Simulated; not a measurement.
# TbLi, r2SCAN: a self-consistent calculation at fixed positions

Program: an electronic-structure code (development build), plane waves with its own PAW datasets. The cell is a known structure type with other elements put in, at an estimated volume. It was generated, and needn't be a real material.

## Input

Lengths are in Å, energies in eV and positions fractional. Keys for the starting density, mixing and convergence are left out.

```yaml
crystal:
  lattice:
    - [0.0, 2.81043745, 2.81043745]
    - [2.81043745, 0.0, 2.81043745]
    - [2.81043745, 2.81043745, 0.0]
  atoms:
    - { symbol: Tb, position: [0.0, 0.0, 0.0] }
    - { symbol: Li, position: [0.5, 0.5, 0.5] }
kpoints:
  mp_grid: { grid: [6, 6, 6], shift: [0.0, 0.0, 0.0] }
magnetization:
  spin_polarized: false
scf:
  occupations: { method: fermi_dirac }
  lower_state_search: standard
hamiltonian:
  pseudopotentials: { kind: paw }
  xc: r2scan
basis:
  ecutwfc: 500
```

## Result

- Free energy: -10154.9658 eV per cell, -5077.4829 eV per atom (its zero depends on the PAW datasets)
- Energy extrapolated to zero smearing: -10154.8518 eV per cell
- Valence electrons: 22
- k-points at the start of the run: 112 (the crystal's symmetry wasn't imposed)
- Spin: not polarised

Electrons near each atom are the smooth valence density's integral over a sphere (radii in Å: Tb 1.40, Li 1.40). The spheres may overlap, only waves up to 11 Å⁻¹ are summed, and the values aren't ionic charges.

| Atom | Electrons |
|---|---|
| Tb 1 | 16.81 |
| Li 2 | 2.89 |

Long-wave Fourier components of the smooth valence density, as its integral over the cell times exp(-iG·r), in electrons:

| h k l | d, Å | Re | Im |
|---|---|---|---|
| 0 0 1 | 3.245 | 10.3 | 0.00 |
| 0 1 0 | 3.245 | 10.4 | 0.00 |
| 1 0 0 | 3.245 | 10.3 | 0.00 |
| 1 1 1 | 3.245 | 10.3 | 0.00 |
| 0 1 1 | 2.810 | 12.6 | 0.00 |
| 1 0 1 | 2.810 | 12.6 | 0.00 |
| 1 1 0 | 2.810 | 12.6 | 0.00 |
| 0 1 -1 | 1.987 | 9.19 | 0.00 |
| 1 0 -1 | 1.987 | 9.20 | 0.00 |
| 1 1 2 | 1.987 | 9.20 | 0.00 |
| 1 2 1 | 1.987 | 9.19 | 0.00 |
| 1 -1 0 | 1.987 | 9.19 | 0.00 |
| 2 1 1 | 1.987 | 9.20 | 0.00 |
| 0 1 2 | 1.695 | 4.63 | 0.00 |

This state isn't known to be the ground state.
